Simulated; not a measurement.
# Ta4Te4Se4GaCBr3, a composed functional: a self-consistent calculation at fixed positions

Program: an electronic-structure code (development build), plane waves with its own PAW datasets. The cell is a stack of two films. It was generated, and needn't be a real material.

## Input

Lengths are in Å, energies in eV and positions fractional. Keys for the starting density, mixing and convergence are left out.

```yaml
crystal:
  lattice:
    - [6.651493, 0.038682, -0.112485]
    - [3.136163, 6.019777, 0.039589]
    - [-0.184059, 0.170465, 11.153268]
  atoms:
    - { symbol: Ta, position: [0.275806, 0.798242, 0.212208] }
    - { symbol: Ta, position: [0.477973, 0.996498, 0.626418] }
    - { symbol: Ta, position: [0.271173, 0.408563, 0.213325] }
    - { symbol: Ta, position: [0.880517, 0.796315, 0.214037] }
    - { symbol: Te, position: [0.633313, 0.155645, 0.397431] }
    - { symbol: Te, position: [0.473891, 0.992224, 0.085788] }
    - { symbol: Te, position: [0.633108, 0.694278, 0.393312] }
    - { symbol: Te, position: [0.17329, 0.152298, 0.390466] }
    - { symbol: Se, position: [0.961131, 0.492009, 0.055048] }
    - { symbol: Se, position: [0.143341, 0.656586, 0.422966] }
    - { symbol: Se, position: [0.964481, 0.023902, 0.059174] }
    - { symbol: Se, position: [0.498595, 0.497463, 0.050997] }
    - { symbol: Ga, position: [0.815991, 0.341329, 0.481325] }
    - { symbol: C, position: [0.591483, 0.486398, 0.780428] }
    - { symbol: Br, position: [0.095563, 0.988271, 0.786495] }
    - { symbol: Br, position: [0.596816, 0.989188, 0.901706] }
    - { symbol: Br, position: [0.096604, 0.481314, 0.904743] }
kpoints:
  mp_grid: { grid: [3, 3, 2], shift: [0.5, 0.0, 0.5] }
magnetization:
  spin_polarized: false
scf:
  occupations: { method: fermi_dirac }
  lower_state_search: "off"
hamiltonian:
  pseudopotentials: { kind: paw }
  xc: { exchange: rpw86, correlation: vwn5 }
basis:
  ecutwfc: 420
```

## Result

- Free energy: -103555.5778 eV per cell, -6091.5046 eV per atom (its zero depends on the PAW datasets)
- Energy extrapolated to zero smearing: -103555.3280 eV per cell
- Valence electrons: 218
- k-points at the start of the run: 9
- Spin: not polarised

Electrons near each atom are the smooth valence density's integral over a sphere (radii in Å: Ta 1.40, Te 1.40, Se 1.40, Ga 1.40, C 1.06, Br 1.40). The spheres may overlap, only waves up to 11 Å⁻¹ are summed, and the values aren't ionic charges.

| Atom | Electrons |
|---|---|
| Ta 1 | 11.49 |
| Ta 2 | 10.65 |
| Ta 3 | 11.41 |
| Ta 4 | 11.46 |
| Te 5 | 14.38 |
| Te 6 | 14.55 |
| Te 7 | 14.39 |
| Te 8 | 14.35 |
| Se 9 | 15.83 |
| Se 10 | 15.04 |
| Se 11 | 15.16 |
| Se 12 | 15.04 |
| Ga 13 | 12.60 |
| C 14 | 2.93 |
| Br 15 | 5.96 |
| Br 16 | 6.33 |
| Br 17 | 6.69 |

Long-wave Fourier components of the smooth valence density, as its integral over the cell times exp(-iG·r), in electrons:

| h k l | d, Å | Re | Im |
|---|---|---|---|
| 0 0 1 | 11.145 | 7.52 | -69.9 |
| 0 1 0 | 5.999 | 5.71 | 4.95 |
| 1 0 0 | 5.877 | -2.17 | -4.79 |
| 1 1 0 | 5.754 | -8.19 | 1.15 |
| 0 0 2 | 5.572 | 34.8 | 4.04 |
| 0 1 1 | 5.352 | 6.90 | 14.0 |
| 1 0 -1 | 5.295 | 15.5 | 0.66 |
| 0 1 -1 | 5.216 | -15.7 | 0.18 |
| 1 1 -1 | 5.141 | -10.6 | 8.43 |
| 1 0 1 | 5.107 | -2.56 | -11.4 |
| 1 1 1 | 5.085 | 12.4 | 7.60 |
| 0 1 2 | 4.147 | -6.26 | -25.3 |
| 1 0 -2 | 4.135 | 8.67 | 13.7 |
| 1 1 -2 | 4.030 | 3.80 | -13.7 |

This state isn't known to be the ground state.
